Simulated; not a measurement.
# Pr2Ti2S2O5, r2SCAN: a self-consistent calculation at fixed positions

Program: an electronic-structure code (development build), plane waves with its own PAW datasets. The cell is strained, with displaced atoms. It was generated, and needn't be a real material.

## Input

Lengths are in Å, energies in eV and positions fractional. Keys for the starting density, mixing and convergence are left out.

```yaml
crystal:
  lattice:
    - [-0.009922, 4.009374, 0.009784]
    - [3.98821, -0.009922, -0.033472]
    - [2.088739, 1.970612, -11.760509]
  atoms:
    - { symbol: Pr, position: [0.338104, 0.332739, 0.327342] }
    - { symbol: Pr, position: [0.668175, 0.665665, 0.666929] }
    - { symbol: Ti, position: [0.089684, 0.076135, 0.844446] }
    - { symbol: Ti, position: [0.903844, 0.916544, 0.156942] }
    - { symbol: S, position: [0.206907, 0.21366, 0.592095] }
    - { symbol: S, position: [0.796182, 0.818437, 0.402711] }
    - { symbol: O, position: [0.590086, 0.101379, 0.806311] }
    - { symbol: O, position: [0.098595, 0.595949, 0.805688] }
    - { symbol: O, position: [0.401377, 0.908315, 0.19367] }
    - { symbol: O, position: [0.903698, 0.40257, 0.192974] }
    - { symbol: O, position: [0.00702, 0.986023, 0.004603] }
kpoints:
  mp_grid: { grid: [5, 5, 2], shift: [0.0, 0.0, 0.0] }
magnetization:
  spin_polarized: false
scf:
  occupations: { method: gaussian, width: 0.1323 }
  lower_state_search: standard
hamiltonian:
  pseudopotentials: { kind: paw }
  xc: r2scan
basis:
  ecutwfc: 500
```

## Result

- Free energy: -23578.6236 eV per cell, -2143.5112 eV per atom (its zero depends on the PAW datasets)
- Energy extrapolated to zero smearing: -23578.4554 eV per cell
- Valence electrons: 92
- k-points at the start of the run: 26
- Spin: not polarised

Electrons near each atom are the smooth valence density's integral over a sphere (radii in Å: Pr 1.40, Ti 1.40, S 1.32, O 0.95). The spheres may overlap, only waves up to 11 Å⁻¹ are summed, and the values aren't ionic charges.

| Atom | Electrons |
|---|---|
| Pr 1 | 10.29 |
| Pr 2 | 10.27 |
| Ti 3 | 11.28 |
| Ti 4 | 11.53 |
| S 5 | 5.39 |
| S 6 | 5.40 |
| O 7 | 5.69 |
| O 8 | 5.69 |
| O 9 | 5.70 |
| O 10 | 5.70 |
| O 11 | 5.73 |

Long-wave Fourier components of the smooth valence density, as its integral over the cell times exp(-iG·r), in electrons:

| h k l | d, Å | Re | Im |
|---|---|---|---|
| 0 0 1 | 11.747 | 5.68 | -0.58 |
| 0 0 2 | 5.874 | -26.1 | -0.61 |
| 1 0 0 | 3.955 | 13.5 | -0.10 |
| 1 0 1 | 3.949 | 15.5 | -0.37 |
| 0 1 1 | 3.942 | 14.3 | -0.11 |
| 0 1 0 | 3.921 | 14.8 | 0.21 |
| 0 0 3 | 3.916 | -12.7 | 0.53 |
| 0 1 2 | 3.578 | 15.1 | 1.21 |
| 1 0 -1 | 3.576 | 13.2 | -0.36 |
| 1 0 2 | 3.562 | 16.4 | -0.33 |
| 0 1 -1 | 3.530 | 14.4 | 1.18 |
| 0 1 3 | 3.066 | -6.06 | -0.30 |
| 1 0 -2 | 3.057 | -7.03 | 0.17 |
| 1 0 3 | 3.043 | -5.38 | -0.45 |

This state isn't known to be the ground state.
